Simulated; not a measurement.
# PbCu6O8, a composed functional: a self-consistent calculation at fixed positions

Program: an electronic-structure code (development build), plane waves with its own PAW datasets. The cell is strained, with displaced atoms. It was generated, and needn't be a real material.

## Input

Lengths are in Å, energies in eV and positions fractional. Keys for the starting density, mixing and convergence are left out.

```yaml
crystal:
  lattice:
    - [0.103501, 4.075975, 4.191382]
    - [4.254483, -0.015388, 4.310271]
    - [4.279013, 4.219394, -0.039918]
  atoms:
    - { symbol: Pb, position: [0.995322, 0.999153, 0.99885] }
    - { symbol: Cu, position: [0.458023, 0.018451, 0.004022] }
    - { symbol: Cu, position: [0.531907, 0.040836, 0.469309] }
    - { symbol: Cu, position: [0.06609, 0.499953, 0.465931] }
    - { symbol: Cu, position: [0.041011, 0.468724, 0.956196] }
    - { symbol: Cu, position: [0.470673, 0.522975, 0.981966] }
    - { symbol: Cu, position: [0.99917, 0.004035, 0.504867] }
    - { symbol: O, position: [0.254621, 0.231792, 0.278014] }
    - { symbol: O, position: [0.779415, 0.737784, 0.749558] }
    - { symbol: O, position: [0.77457, 0.204143, 0.252416] }
    - { symbol: O, position: [0.234042, 0.710594, 0.299675] }
    - { symbol: O, position: [0.292969, 0.687065, 0.790439] }
    - { symbol: O, position: [0.769841, 0.196261, 0.722688] }
    - { symbol: O, position: [0.251956, 0.252828, 0.73185] }
    - { symbol: O, position: [0.757585, 0.711199, 0.248977] }
kpoints:
  mp_grid: { grid: [4, 4, 4], shift: [0.5, 0.5, 0.0] }
magnetization:
  spin_polarized: false
scf:
  occupations: { method: cold, width: 0.2688 }
  lower_state_search: "off"
hamiltonian:
  pseudopotentials: { kind: paw }
  xc: { exchange: slater, correlation: pbe }
basis:
  ecutwfc: 420
```

## Result

- Free energy: -55011.2105 eV per cell, -3667.4140 eV per atom (its zero depends on the PAW datasets)
- Energy extrapolated to zero smearing: -55011.2175 eV per cell
- Valence electrons: 176
- k-points at the start of the run: 32
- Spin: not polarised

Electrons near each atom are the smooth valence density's integral over a sphere (radii in Å: Pb 1.40, Cu 1.40, O 0.95). The spheres may overlap, only waves up to 11 Å⁻¹ are summed, and the values aren't ionic charges.

| Atom | Electrons |
|---|---|
| Pb 1 | 12.60 |
| Cu 2 | 18.74 |
| Cu 3 | 19.41 |
| Cu 4 | 19.96 |
| Cu 5 | 19.16 |
| Cu 6 | 19.91 |
| Cu 7 | 19.49 |
| O 8 | 5.59 |
| O 9 | 5.51 |
| O 10 | 5.74 |
| O 11 | 5.72 |
| O 12 | 5.82 |
| O 13 | 5.63 |
| O 14 | 5.69 |
| O 15 | 5.41 |

Long-wave Fourier components of the smooth valence density, as the integral over the cell of the density times exp(-iG·r), in electrons:

| h k l | d, Å | Re | Im |
|---|---|---|---|
| 0 0 1 | 4.945 | 7.73 | -0.13 |
| 0 1 0 | 4.904 | 9.11 | -7.58 |
| 1 1 1 | 4.882 | 8.65 | -9.93 |
| 1 0 0 | 4.723 | 11.1 | -14.6 |
| 1 1 0 | 4.268 | -19.9 | 16.5 |
| 0 1 1 | 4.213 | -21.9 | -1.90 |
| 1 0 1 | 4.152 | -21.6 | -4.81 |
| 0 1 -1 | 3.034 | -20.3 | 8.72 |
| 1 2 1 | 3.028 | -24.6 | 1.74 |
| 1 1 2 | 3.004 | -19.5 | -4.16 |
| 1 0 -1 | 2.969 | -21.6 | -8.16 |
| 2 1 1 | 2.921 | -22.9 | -5.67 |
| 1 -1 0 | 2.912 | -16.9 | 15.2 |
| 1 2 0 | 2.598 | 8.80 | 5.95 |

This state isn't known to be the ground state.
